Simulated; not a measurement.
# Eu2O2, PBE +U: a self-consistent calculation at fixed positions

Program: an electronic-structure code (development build), plane waves with its own PAW datasets. The cell is a known structure type with other elements put in, at an estimated volume. It was generated, and needn't be a real material.

## Input

Lengths are in Å, energies in eV and positions fractional. Keys for the starting density, mixing and convergence are left out.

```yaml
crystal:
  lattice:
    - [5.07916389, 2.53958195, 2.53958195]
    - [2.53958195, 5.07916389, 2.53958195]
    - [2.53958195, 2.53958195, 5.07916389]
  atoms:
    - { symbol: Eu, position: [0.0, 0.0, 0.0], spin: 7.0 }
    - { symbol: Eu, position: [0.5, 0.5, 0.5], spin: 7.0 }
    - { symbol: O, position: [0.25, 0.25, 0.25] }
    - { symbol: O, position: [0.75, 0.75, 0.75] }
kpoints:
  mp_grid: { grid: [6, 6, 6], shift: [0.0, 0.0, 0.0] }
magnetization:
  spin_polarized: true
scf:
  occupations: { method: gaussian, width: 0.0836 }
hamiltonian:
  pseudopotentials: { kind: paw }
  xc: pbe
  hubbard:
    sites: [{ species: Eu, l: f, u_eff: 5.73 }]
    projectors: all-electron-ortho-atomic
basis:
  ecutwfc: 420
```

## Result

- Free energy: -18673.0759 eV per cell, -4668.2690 eV per atom (its zero depends on the PAW datasets)
- Energy extrapolated to zero smearing: -18673.0755 eV per cell
- Valence electrons: 46
- k-points at the start of the run: 32
- Spin: collinear
- Total spin moment of the cell: about 14.0 μB

Electrons near each atom are the smooth valence density's integral over a sphere (radii in Å: Eu 1.40, O 0.95). The spheres may overlap, only waves up to 11 Å⁻¹ are summed, and the values aren't ionic charges. The spin moments are the program's own, from other spheres that don't overlap.

| Atom | Electrons | Spin moment, μB |
|---|---|---|
| Eu 1 | 14.98 | 6.73 |
| Eu 2 | 14.98 | 6.73 |
| O 3 | 5.64 | -0.09 |
| O 4 | 5.64 | -0.09 |

Long-wave Fourier components of the smooth valence density, as its integral over the cell times exp(-iG·r), in electrons:

| h k l | d, Å | Re | Im |
|---|---|---|---|
| 2 2 2 | 2.933 | 10.3 | 0.00 |
| 0 1 1 | 2.933 | 10.3 | 0.00 |
| 1 0 1 | 2.933 | 10.3 | 0.00 |
| 1 1 0 | 2.933 | 10.3 | 0.00 |
| 1 1 2 | 2.540 | 24.8 | 0.00 |
| 1 2 1 | 2.540 | 24.8 | 0.00 |
| 2 1 1 | 2.540 | 24.8 | 0.00 |
| 2 3 3 | 1.796 | 15.0 | 0.00 |
| 3 2 3 | 1.796 | 15.0 | 0.00 |
| 3 3 2 | 1.796 | 15.0 | 0.00 |
| 0 1 -1 | 1.796 | 15.0 | 0.00 |
| 1 0 -1 | 1.796 | 15.0 | 0.00 |
| 1 -1 0 | 1.796 | 15.0 | 0.00 |
| 3 3 4 | 1.531 | 3.35 | 0.00 |

This state isn't known to be the ground state.
